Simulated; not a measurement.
# Hg3Ge2S8K2, r2SCAN: a self-consistent calculation at fixed positions

Program: an electronic-structure code (development build), plane waves with its own PAW datasets. The cell matches entry 4114011 of the Crystallography Open Database, at 1.015 times its volume per atom.

## Input

Lengths are in Å, energies in eV and positions fractional. Keys for the starting density, mixing and convergence are left out.

```yaml
crystal:
  lattice:
    - [4.821787, 4.201651, 0.0]
    - [4.821787, -4.201651, 0.0]
    - [0.785221, 0.0, -9.681134]
  atoms:
    - { symbol: Hg, position: [0.63938, 0.36062, 0.5] }
    - { symbol: Hg, position: [0.15704, 0.84296, 0.5] }
    - { symbol: Hg, position: [0.47977, 0.52023, 0.0] }
    - { symbol: Ge, position: [0.10308, 0.42846, 0.27003] }
    - { symbol: Ge, position: [0.57154, 0.89692, 0.72997] }
    - { symbol: S, position: [0.226, 0.2706, 0.4598] }
    - { symbol: S, position: [0.7294, 0.774, 0.5402] }
    - { symbol: S, position: [0.248, 0.2766, 0.0777] }
    - { symbol: S, position: [0.7234, 0.752, 0.9223] }
    - { symbol: S, position: [0.7606, 0.3964, 0.2591] }
    - { symbol: S, position: [0.6036, 0.2394, 0.7409] }
    - { symbol: S, position: [0.1622, 0.7646, 0.2555] }
    - { symbol: S, position: [0.2354, 0.8378, 0.7445] }
    - { symbol: K, position: [0.6326, 0.936, 0.2286] }
    - { symbol: K, position: [0.064, 0.3674, 0.7714] }
kpoints:
  mp_grid: { grid: [3, 3, 2], shift: [0.5, 0.5, 0.0] }
magnetization:
  spin_polarized: false
scf:
  occupations: { method: gaussian, width: 0.0717 }
  lower_state_search: "off"
hamiltonian:
  pseudopotentials: { kind: paw }
  xc: r2scan
basis:
  ecutwfc: 500
```

## Result

- Free energy: -60430.6168 eV per cell, -4028.7078 eV per atom (its zero depends on the PAW datasets)
- Energy extrapolated to zero smearing: -60430.6168 eV per cell
- Valence electrons: 154
- k-points at the start of the run: 8
- Spin: not polarised

Electrons near each atom are the smooth valence density's integral over a sphere (radii in Å: Hg 1.40, Ge 1.40, S 1.32, K 1.40). The spheres may overlap, only waves up to 11 Å⁻¹ are summed, and the values aren't ionic charges.

| Atom | Electrons |
|---|---|
| Hg 1 | 18.59 |
| Hg 2 | 18.57 |
| Hg 3 | 18.64 |
| Ge 4 | 13.38 |
| Ge 5 | 13.38 |
| S 6 | 5.36 |
| S 7 | 5.36 |
| S 8 | 5.38 |
| S 9 | 5.38 |
| S 10 | 5.38 |
| S 11 | 5.38 |
| S 12 | 5.35 |
| S 13 | 5.35 |
| K 14 | 7.82 |
| K 15 | 7.82 |

Long-wave Fourier components of the smooth valence density, as its integral over the cell times exp(-iG·r), in electrons:

| h k l | d, Å | Re | Im |
|---|---|---|---|
| 0 0 1 | 9.681 | -22.1 | 0.00 |
| 0 1 0 | 6.327 | -19.8 | 4.19 |
| 1 0 0 | 6.327 | -19.8 | -4.19 |
| 0 1 1 | 5.430 | -24.1 | 16.4 |
| 1 0 1 | 5.430 | -24.1 | -16.4 |
| 0 1 -1 | 5.171 | -6.88 | -14.9 |
| 1 0 -1 | 5.171 | -6.88 | 14.9 |
| 0 0 2 | 4.841 | 8.31 | 0.00 |
| 1 1 0 | 4.806 | 8.85 | 0.00 |
| 1 1 1 | 4.450 | -7.05 | 0.00 |
| 1 -1 0 | 4.202 | -4.39 | -0.59 |
| 1 1 -1 | 4.173 | -20.9 | 0.00 |
| 0 1 2 | 3.947 | -14.4 | -5.38 |
| 1 0 2 | 3.947 | -14.4 | 5.38 |

This state isn't known to be the ground state.
